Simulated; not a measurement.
# O2H2Y2, PBE: a self-consistent calculation at fixed positions

Program: an electronic-structure code (development build), plane waves with its own PAW datasets. The cell is a known structure type with other elements put in, then strained and with its atoms displaced. It was generated, and needn't be a real material.

## Input

Lengths are in Å, energies in eV and positions fractional. Keys for the starting density, mixing and convergence are left out.

```yaml
crystal:
  lattice:
    - [4.139113, -0.04532, -0.007174]
    - [-0.04532, 4.206759, 0.07145]
    - [-0.008768, 0.087328, 4.993836]
  atoms:
    - { symbol: O, position: [0.994684, 0.498838, 0.187376] }
    - { symbol: O, position: [0.499677, 0.006102, 0.8057] }
    - { symbol: H, position: [0.008551, 0.508997, 0.41021] }
    - { symbol: H, position: [0.505846, 0.006441, 0.593153] }
    - { symbol: "Y", position: [0.99992, 0.994054, 0.996322] }
    - { symbol: "Y", position: [0.504591, 0.497818, 0.007434] }
kpoints:
  mp_grid: { grid: [4, 4, 4], shift: [0.0, 0.0, 0.0] }
magnetization:
  spin_polarized: false
scf:
  occupations: { method: fermi_dirac }
  lower_state_search: "off"
hamiltonian:
  pseudopotentials: { kind: paw }
  xc: pbe
basis:
  ecutwfc: 420
```

## Result

- Free energy: -8865.0167 eV per cell, -1477.5028 eV per atom (its zero depends on the PAW datasets)
- Energy extrapolated to zero smearing: -8864.9806 eV per cell
- Valence electrons: 36
- k-points at the start of the run: 36
- Spin: not polarised

Electrons near each atom are the smooth valence density's integral over a sphere (radii in Å: O 0.95, H 0.66, Y 1.40). The spheres may overlap, only waves up to 11 Å⁻¹ are summed, and the values aren't ionic charges.

| Atom | Electrons |
|---|---|
| O 1 | 5.83 |
| O 2 | 5.85 |
| H 3 | 0.73 |
| H 4 | 0.82 |
| Y 5 | 9.24 |
| Y 6 | 9.24 |

Long-wave Fourier components of the smooth valence density, as its integral over the cell times exp(-iG·r), in electrons:

| h k l | d, Å | Re | Im |
|---|---|---|---|
| 0 0 1 | 4.992 | 18.7 | -0.09 |
| 0 1 0 | 4.204 | -0.01 | -0.03 |
| 1 0 0 | 4.138 | 0.00 | 0.36 |
| 0 1 1 | 3.272 | -0.03 | 9.66 |
| 1 0 -1 | 3.191 | 0.05 | 8.92 |
| 1 0 1 | 3.181 | 0.31 | -8.44 |
| 0 1 -1 | 3.162 | -0.32 | -9.38 |
| 1 -1 0 | 2.982 | 0.36 | -0.72 |
| 1 1 0 | 2.918 | 0.21 | 0.19 |
| 1 -1 -1 | 2.590 | 6.66 | -0.28 |
| 1 1 1 | 2.543 | 6.18 | -0.15 |
| 1 -1 1 | 2.530 | 6.54 | -0.60 |
| 0 0 2 | 2.496 | 3.13 | -0.47 |
| 1 1 -1 | 2.495 | 6.58 | 0.19 |

This state isn't known to be the ground state.
